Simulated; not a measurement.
# Tm2P2F8, r2SCAN: a self-consistent calculation at fixed positions

Program: an electronic-structure code (development build), plane waves with its own PAW datasets. The cell is a known structure type with other elements put in, at an estimated volume. It was generated, and needn't be a real material.

## Input

Lengths are in Å, energies in eV and positions fractional. Keys for the starting density, mixing and convergence are left out.

```yaml
crystal:
  lattice:
    - [-3.608848, 3.608848, 3.159895]
    - [3.608848, -3.608848, 3.159895]
    - [3.608848, 3.608848, -3.159895]
  atoms:
    - { symbol: Tm, position: [0.875, 0.125, 0.75] }
    - { symbol: Tm, position: [0.125, 0.875, 0.25] }
    - { symbol: P, position: [0.625, 0.375, 0.25] }
    - { symbol: P, position: [0.375, 0.625, 0.75] }
    - { symbol: F, position: [0.285, 0.213, 0.072] }
    - { symbol: F, position: [0.213, 0.641, 0.928] }
    - { symbol: F, position: [0.641, 0.213, 0.428] }
    - { symbol: F, position: [0.213, 0.285, 0.572] }
    - { symbol: F, position: [0.715, 0.787, 0.928] }
    - { symbol: F, position: [0.787, 0.715, 0.428] }
    - { symbol: F, position: [0.359, 0.787, 0.572] }
    - { symbol: F, position: [0.787, 0.359, 0.072] }
kpoints:
  mp_grid: { grid: [4, 4, 4], shift: [0.5, 0.5, 0.5] }
magnetization:
  spin_polarized: false
scf:
  occupations: { method: fermi_dirac }
  lower_state_search: standard
hamiltonian:
  pseudopotentials: { kind: paw }
  xc: r2scan
basis:
  ecutwfc: 500
```

## Result

- Free energy: -33834.8875 eV per cell, -2819.5740 eV per atom (its zero depends on the PAW datasets)
- Energy extrapolated to zero smearing: -33834.5379 eV per cell
- Valence electrons: 112
- k-points at the start of the run: 11
- Spin: not polarised

Electrons near each atom are the smooth valence density's integral over a sphere (radii in Å: Tm 1.40, P 1.39, F 0.96). The spheres may overlap, only waves up to 11 Å⁻¹ are summed, and the values aren't ionic charges.

| Atom | Electrons |
|---|---|
| Tm 1 | 21.06 |
| Tm 2 | 21.06 |
| P 3 | 8.14 |
| P 4 | 8.14 |
| F 5 | 6.86 |
| F 6 | 6.86 |
| F 7 | 6.86 |
| F 8 | 6.86 |
| F 9 | 6.86 |
| F 10 | 6.86 |
| F 11 | 6.86 |
| F 12 | 6.86 |

Long-wave Fourier components of the smooth valence density, as its integral over the cell times exp(-iG·r), in electrons:

| h k l | d, Å | Re | Im |
|---|---|---|---|
| 0 1 0 | 4.755 | 17.9 | 0.00 |
| 0 1 -1 | 4.755 | -17.9 | 0.00 |
| 1 0 0 | 4.755 | 17.9 | 0.00 |
| 1 0 -1 | 4.755 | 17.9 | 0.00 |
| 1 -1 -1 | 3.609 | 48.3 | 0.00 |
| 1 -1 1 | 3.609 | -48.3 | 0.00 |
| 0 1 1 | 2.875 | 8.07 | 0.00 |
| 0 1 -2 | 2.875 | -8.07 | 0.00 |
| 1 0 1 | 2.875 | -8.07 | 0.00 |
| 1 0 -2 | 2.875 | -8.07 | 0.00 |
| 1 -2 0 | 2.875 | -8.07 | 0.00 |
| 1 -2 1 | 2.875 | -8.07 | 0.00 |
| 2 -1 0 | 2.875 | -8.07 | 0.00 |
| 2 -1 -1 | 2.875 | 8.07 | 0.00 |

This state isn't known to be the ground state.
